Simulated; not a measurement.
# BaO, B3LYP: a self-consistent calculation at fixed positions

Program: an electronic-structure code (development build), plane waves with its own PAW datasets. The cell matches entry 9008599 of the Crystallography Open Database, at 0.972 times its volume per atom.

## Input

Lengths are in Å, energies in eV and positions fractional. Keys for the starting density, mixing and convergence are left out.

```yaml
crystal:
  lattice:
    - [0.0, 2.735854, 2.735854]
    - [2.735854, 0.0, 2.735854]
    - [2.735854, 2.735854, 0.0]
  atoms:
    - { symbol: Ba, position: [0.0, 0.0, 0.0] }
    - { symbol: O, position: [0.5, 0.5, 0.5] }
kpoints:
  mp_grid: { grid: [3, 3, 3], shift: [0, 0, 0] }
magnetization:
  spin_polarized: false
scf:
  occupations: { method: fermi_dirac }
hamiltonian:
  pseudopotentials: { kind: paw }
  xc: b3lyp
basis:
  ecutwfc: 420
```

## Result

The hybrid ran on the mesh above. Its free energy and density were then corrected to a 6×6×6 mesh, by adding the change that a BLYP run showed between the two meshes.

- Free energy: -6537.5925 eV per cell, -3268.7963 eV per atom (its zero depends on the PAW datasets)
- Valence electrons: 16
- k-points at the start of the run: 4
- Spin: not polarised

Electrons near each atom are the smooth valence density's integral over a sphere (radii in Å: Ba 1.40, O 0.95). The spheres may overlap, only waves up to 11 Å⁻¹ are summed, and the values aren't ionic charges.

| Atom | Electrons |
|---|---|
| Ba 1 | 7.43 |
| O 2 | 5.65 |

Long-wave Fourier components of the smooth valence density, as its integral over the cell times exp(-iG·r), in electrons:

| h k l | d, Å | Re | Im |
|---|---|---|---|
| 0 0 1 | 3.159 | -1.02 | 0.00 |
| 0 1 0 | 3.159 | -1.02 | 0.00 |
| 1 0 0 | 3.159 | -1.02 | 0.00 |
| 1 1 1 | 3.159 | -1.02 | 0.00 |
| 0 1 1 | 2.736 | 7.28 | 0.00 |
| 1 0 1 | 2.736 | 7.28 | 0.00 |
| 1 1 0 | 2.736 | 7.28 | 0.00 |
| 0 1 -1 | 1.935 | 3.60 | 0.00 |
| 1 0 -1 | 1.935 | 3.60 | 0.00 |
| 1 1 2 | 1.935 | 3.60 | 0.00 |
| 1 2 1 | 1.935 | 3.60 | 0.00 |
| 1 -1 0 | 1.935 | 3.60 | 0.00 |
| 2 1 1 | 1.935 | 3.60 | 0.00 |
| 0 1 2 | 1.650 | -2.03 | 0.00 |

This state isn't known to be the ground state.
